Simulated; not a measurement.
# S8Y4K2Cu2, a composed functional +U: a self-consistent calculation at fixed positions

Program: an electronic-structure code (development build), plane waves with its own PAW datasets. The cell is strained, with displaced atoms. It was generated, and needn't be a real material.

## Input

Lengths are in Å, energies in eV and positions fractional. Keys for the starting density, mixing and convergence are left out.

```yaml
crystal:
  lattice:
    - [3.850754, 0.00464, -0.013669]
    - [1.917535, -6.480015, -0.001788]
    - [0.047328, 0.010337, -13.347971]
  atoms:
    - { symbol: S, position: [0.286129, 0.45965, 0.385282] }
    - { symbol: S, position: [0.722625, 0.525393, 0.893759] }
    - { symbol: S, position: [0.732588, 0.501585, 0.621598] }
    - { symbol: S, position: [0.243438, 0.491954, 0.119657] }
    - { symbol: "Y", position: [0.351749, 0.268122, 0.926517] }
    - { symbol: "Y", position: [0.636154, 0.714361, 0.447789] }
    - { symbol: "Y", position: [0.628446, 0.728338, 0.062453] }
    - { symbol: "Y", position: [0.35311, 0.274246, 0.561399] }
    - { symbol: S, position: [0.987755, 0.977035, 0.988364] }
    - { symbol: S, position: [0.025685, 0.986925, 0.496647] }
    - { symbol: K, position: [0.112749, 0.796175, 0.744844] }
    - { symbol: K, position: [0.874811, 0.206342, 0.251584] }
    - { symbol: S, position: [0.413733, 0.136308, 0.749576] }
    - { symbol: S, position: [0.57548, 0.876606, 0.252833] }
    - { symbol: Cu, position: [0.827198, 0.296559, 0.759451] }
    - { symbol: Cu, position: [0.193501, 0.667581, 0.256801] }
kpoints:
  mp_grid: { grid: [5, 3, 2], shift: [0.5, 0.0, 0.5] }
magnetization:
  spin_polarized: false
scf:
  occupations: { method: fermi_dirac }
  lower_state_search: "off"
hamiltonian:
  pseudopotentials: { kind: paw }
  xc: { exchange: { b88: 0.5, rpw86: 0.5 }, correlation: lyp }
  hubbard:
    projectors: all-electron-ortho-atomic
    sites: [{ species: Cu, l: d, u: 2.35, j: 0.4 }]
basis:
  ecutwfc: 420
```

## Result

- Free energy: -39203.7987 eV per cell, -2450.2374 eV per atom (its zero depends on the PAW datasets)
- Energy extrapolated to zero smearing: -39203.7983 eV per cell
- Valence electrons: 148
- k-points at the start of the run: 15
- Spin: not polarised

Electrons near each atom are the smooth valence density's integral over a sphere (radii in Å: S 1.32, Y 1.40, K 1.40, Cu 1.40). The spheres may overlap, only waves up to 11 Å⁻¹ are summed, and the values aren't ionic charges.

| Atom | Electrons |
|---|---|
| S 1 | 5.62 |
| S 2 | 5.60 |
| S 3 | 5.64 |
| S 4 | 5.64 |
| Y 5 | 8.99 |
| Y 6 | 8.95 |
| Y 7 | 9.02 |
| Y 8 | 9.00 |
| S 9 | 5.47 |
| S 10 | 5.47 |
| K 11 | 7.90 |
| K 12 | 7.91 |
| S 13 | 5.73 |
| S 14 | 5.52 |
| Cu 15 | 19.14 |
| Cu 16 | 19.06 |

Eigenvalues of the Hubbard occupation matrices (for one spin):

- Cu 15 3d: 0.97 0.97 0.98 0.98 0.99
- Cu 16 3d: 0.96 0.98 0.98 0.98 0.99

Long-wave Fourier components of the smooth valence density, as the integral over the cell of the density times exp(-iG·r), in electrons:

| h k l | d, Å | Re | Im |
|---|---|---|---|
| 0 0 1 | 13.348 | -0.46 | 1.26 |
| 0 0 2 | 6.674 | -23.0 | 4.30 |
| 0 1 0 | 6.482 | -18.3 | -1.54 |
| 0 1 -1 | 5.835 | -35.7 | -3.96 |
| 0 1 1 | 5.827 | 36.9 | 3.87 |
| 0 1 -2 | 4.654 | 3.59 | 4.24 |
| 0 1 2 | 4.646 | 9.22 | 3.73 |
| 0 0 3 | 4.449 | -2.01 | 2.14 |
| 1 0 0 | 3.694 | 4.41 | -1.79 |
| 1 1 0 | 3.689 | 14.9 | 0.67 |
| 0 1 -3 | 3.671 | 0.96 | 7.35 |
| 0 1 3 | 3.666 | -0.40 | 2.49 |
| 1 0 1 | 3.567 | -18.2 | 4.57 |
| 1 1 1 | 3.561 | 16.3 | 0.10 |

This state isn't known to be the ground state.
